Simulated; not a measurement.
# Mn2, PBE: a self-consistent calculation at fixed positions

Program: an electronic-structure code (development build), plane waves with its own PAW datasets. The cell is a known structure type with other elements put in, at an estimated volume. It was generated, and needn't be a real material.

## Input

Lengths are in Å, energies in eV and positions fractional. Keys for the starting density, mixing and convergence are left out.

```yaml
crystal:
  lattice:
    - [3.80436266, 1.90218133, 1.90218133]
    - [1.90218133, 3.80436266, 1.90218133]
    - [1.90218133, 1.90218133, 3.80436266]
  atoms:
    - { symbol: Mn, position: [0.0, 0.0, 0.0], spin: 2.52, spin_axis: [-0.86028, -0.44415, 0.2503] }
    - { symbol: Mn, position: [0.5, 0.5, 0.5], spin: 2.52, spin_axis: [0.09662, 0.43377, -0.89583] }
kpoints:
  mp_grid: { grid: [8, 8, 8], shift: [0.0, 0.0, 0.0] }
magnetization:
  noncollinear: true
  spin_orbit: false
scf:
  occupations: { method: fermi_dirac, width: 0.0288 }
hamiltonian:
  pseudopotentials: { kind: paw }
  xc: pbe
basis:
  ecutwfc: 420
```

## Result

The moments were held by a constraint that the input above leaves out: spin_locking {"lock_directions": true}.

- Free energy: -7796.9537 eV per cell, -3898.4768 eV per atom (its zero depends on the PAW datasets)
- Energy extrapolated to zero smearing: -7796.9489 eV per cell
- Valence electrons: 30
- k-points at the start of the run: 65
- Spin: spinor wavefunctions
- Total spin moment of the cell: about (-2.1, 0.0, -1.8) μB

Electrons near each atom are the smooth valence density's integral over a sphere (radii in Å: Mn 1.40). The spheres may overlap, only waves up to 11 Å⁻¹ are summed, and the values aren't ionic charges. The spin moments are the program's own, under a smooth weight round each atom that overlaps its neighbours', so an atom can show some of a neighbour's spin and they needn't add up to the total.

| Atom | Electrons | Spin moment (x, y, z), μB |
|---|---|---|
| Mn 1 | 14.51 | -2.21, -1.13, 0.62 |
| Mn 2 | 14.51 | 0.23, 1.10, -2.30 |

Long-wave Fourier components of the smooth valence density, as its integral over the cell times exp(-iG·r), in electrons:

| h k l | d, Å | Re | Im |
|---|---|---|---|
| 0 1 1 | 2.196 | 16.3 | 0.00 |
| 1 0 1 | 2.196 | 16.3 | 0.00 |
| 1 1 0 | 2.196 | 16.3 | 0.00 |
| 2 2 2 | 2.196 | 16.3 | 0.00 |
| 1 1 2 | 1.902 | 14.1 | 0.00 |
| 1 2 1 | 1.902 | 14.1 | 0.00 |
| 2 1 1 | 1.902 | 14.1 | 0.00 |
| 0 1 -1 | 1.345 | 8.66 | 0.00 |
| 1 0 -1 | 1.345 | 8.66 | 0.00 |
| 1 -1 0 | 1.345 | 8.66 | 0.00 |
| 2 3 3 | 1.345 | 8.73 | 0.00 |
| 3 2 3 | 1.345 | 8.73 | 0.00 |
| 3 3 2 | 1.345 | 8.73 | 0.00 |
| 0 0 2 | 1.147 | 6.04 | 0.00 |
